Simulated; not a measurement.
# Sn2Te4Au7, PBE: a self-consistent calculation at fixed positions

Program: an electronic-structure code (development build), plane waves with its own PAW datasets. The cell is a known structure type with other elements put in, then strained and with its atoms displaced. It was generated, and needn't be a real material.

## Input

Lengths are in Å, energies in eV and positions fractional. Keys for the starting density, mixing and convergence are left out.

```yaml
crystal:
  lattice:
    - [6.333605, 0.025325, 0.02356]
    - [-3.14487, 5.55932, -0.102938]
    - [-3.125901, 1.694588, 9.324173]
  atoms:
    - { symbol: Sn, position: [0.471441, 0.571531, 0.351736] }
    - { symbol: Sn, position: [0.53021, 0.470152, 0.634214] }
    - { symbol: Te, position: [0.803447, 0.172511, 0.43246] }
    - { symbol: Te, position: [0.1526, 0.81934, 0.531794] }
    - { symbol: Au, position: [0.96965, 0.99017, 0.009909] }
    - { symbol: Au, position: [0.793403, 0.217398, 0.765692] }
    - { symbol: Au, position: [0.762191, 0.808976, 0.771262] }
    - { symbol: Au, position: [0.145616, 0.213705, 0.772688] }
    - { symbol: Au, position: [0.205771, 0.813879, 0.232996] }
    - { symbol: Au, position: [0.796427, 0.78614, 0.197429] }
    - { symbol: Au, position: [0.239914, 0.18413, 0.211704] }
    - { symbol: Te, position: [0.683157, 0.306992, 0.0392] }
    - { symbol: Te, position: [0.345835, 0.742478, 0.949954] }
kpoints:
  mp_grid: { grid: [4, 4, 2], shift: [0.5, 0.0, 0.0] }
magnetization:
  spin_polarized: false
scf:
  occupations: { method: fermi_dirac }
  lower_state_search: "off"
hamiltonian:
  pseudopotentials: { kind: paw }
  xc: pbe
basis:
  ecutwfc: 420
```

## Result

- Free energy: -132001.3345 eV per cell, -10153.9488 eV per atom (its zero depends on the PAW datasets)
- Energy extrapolated to zero smearing: -132001.1542 eV per cell
- Valence electrons: 225
- k-points at the start of the run: 16
- Spin: not polarised

Electrons near each atom are the smooth valence density's integral over a sphere (radii in Å: Sn 1.40, Te 1.40, Au 1.40). The spheres may overlap, only waves up to 11 Å⁻¹ are summed, and the values aren't ionic charges.

| Atom | Electrons |
|---|---|
| Sn 1 | 12.39 |
| Sn 2 | 12.41 |
| Te 3 | 13.82 |
| Te 4 | 13.83 |
| Au 5 | 18.53 |
| Au 6 | 18.25 |
| Au 7 | 18.09 |
| Au 8 | 18.23 |
| Au 9 | 18.36 |
| Au 10 | 18.38 |
| Au 11 | 18.31 |
| Te 12 | 13.80 |
| Te 13 | 13.81 |

Long-wave Fourier components of the smooth valence density, as its integral over the cell times exp(-iG·r), in electrons:

| h k l | d, Å | Re | Im |
|---|---|---|---|
| 0 0 1 | 9.362 | 20.7 | -2.88 |
| 0 1 0 | 5.497 | 30.4 | 4.31 |
| 1 0 0 | 5.411 | 18.0 | 8.70 |
| 1 -1 -1 | 5.362 | 34.1 | 2.34 |
| 1 0 -1 | 5.158 | 34.8 | 0.87 |
| 1 -1 0 | 5.150 | 34.5 | 3.57 |
| 0 1 1 | 5.121 | 40.9 | -4.63 |
| 0 0 2 | 4.681 | -33.8 | -4.79 |
| 0 1 -1 | 4.434 | -4.23 | 4.89 |
| 1 0 1 | 4.322 | -13.1 | 7.92 |
| 1 -1 -2 | 4.277 | -4.17 | 9.70 |
| 1 -1 1 | 3.970 | -13.7 | 0.41 |
| 1 0 -2 | 3.958 | -2.21 | 4.91 |
| 0 1 2 | 3.893 | 0.27 | 4.49 |

This state isn't known to be the ground state.
